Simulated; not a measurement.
# Gd2O4Rb2, PBE +U: a self-consistent calculation at fixed positions

Program: an electronic-structure code (development build), plane waves with its own PAW datasets. The cell is strained, with displaced atoms. It was generated, and needn't be a real material.

## Input

Lengths are in Å, energies in eV and positions fractional. Keys for the starting density, mixing and convergence are left out.

```yaml
crystal:
  lattice:
    - [5.415664, 3.148722, 0.052506]
    - [-1.783085, 3.110381, -0.0046]
    - [1.857746, 1.070128, 6.571837]
  atoms:
    - { symbol: Gd, position: [0.965149, 0.522799, 0.582758] }
    - { symbol: Gd, position: [0.493551, 0.959355, 0.533577] }
    - { symbol: O, position: [0.257333, 0.428595, 0.68351] }
    - { symbol: O, position: [0.785565, 0.005163, 0.695242] }
    - { symbol: O, position: [0.245918, 0.974143, 0.35056] }
    - { symbol: O, position: [0.726462, 0.522925, 0.359267] }
    - { symbol: Rb, position: [0.988553, 0.030765, 0.008208] }
    - { symbol: Rb, position: [0.468717, 0.628298, 0.01853] }
kpoints:
  mp_grid: { grid: [3, 5, 3], shift: [0.0, 0.5, 0.5] }
magnetization:
  spin_polarized: true
scf:
  occupations: { method: fermi_dirac, width: 0.0313 }
hamiltonian:
  pseudopotentials: { kind: paw }
  xc: pbe
  hubbard:
    projectors: all-electron-ortho-atomic
    sites: [{ species: Gd, l: f, u_eff: 2.3 }]
basis:
  ecutwfc: 420
```

## Result

- Free energy: -27477.9079 eV per cell, -3434.7385 eV per atom (its zero depends on the PAW datasets)
- Energy extrapolated to zero smearing: -27477.9079 eV per cell
- Valence electrons: 78
- k-points at the start of the run: 23
- Spin: collinear
- Total spin moment of the cell: about 0.0 μB

Electrons near each atom are the smooth valence density's integral over a sphere (radii in Å: Gd 1.40, O 0.95, Rb 1.40). The spheres may overlap, only waves up to 11 Å⁻¹ are summed, and the values aren't ionic charges. The spin moments are the program's own, from other spheres that don't overlap.

| Atom | Electrons | Spin moment, μB |
|---|---|---|
| Gd 1 | 16.01 | -6.70 |
| Gd 2 | 15.85 | 6.78 |
| O 3 | 5.70 | 0.00 |
| O 4 | 5.76 | 0.01 |
| O 5 | 5.58 | 0.00 |
| O 6 | 5.62 | -0.01 |
| Rb 7 | 7.51 | 0.00 |
| Rb 8 | 7.52 | 0.00 |

Long-wave Fourier components of the smooth valence density, as its integral over the cell times exp(-iG·r), in electrons:

| h k l | d, Å | Re | Im |
|---|---|---|---|
| 0 0 1 | 6.554 | -25.7 | 11.2 |
| 1 0 0 | 5.939 | 0.09 | 1.52 |
| 1 0 1 | 5.323 | 0.29 | 3.16 |
| 1 0 -1 | 3.835 | 3.44 | -7.43 |
| 0 1 0 | 3.585 | 1.69 | 6.60 |
| 1 0 2 | 3.356 | -4.08 | -5.08 |
| 0 0 2 | 3.277 | 15.4 | -13.1 |
| 0 1 -1 | 3.149 | -1.46 | 0.90 |
| 0 1 1 | 3.142 | 2.87 | -4.31 |
| 2 0 1 | 3.101 | -7.35 | 2.99 |
| 1 1 0 | 3.078 | -12.8 | -7.33 |
| 1 -1 0 | 3.060 | -9.96 | 2.88 |
| 1 1 1 | 2.979 | 11.5 | -5.93 |
| 2 0 0 | 2.970 | 9.98 | 8.22 |

This state isn't known to be the ground state.
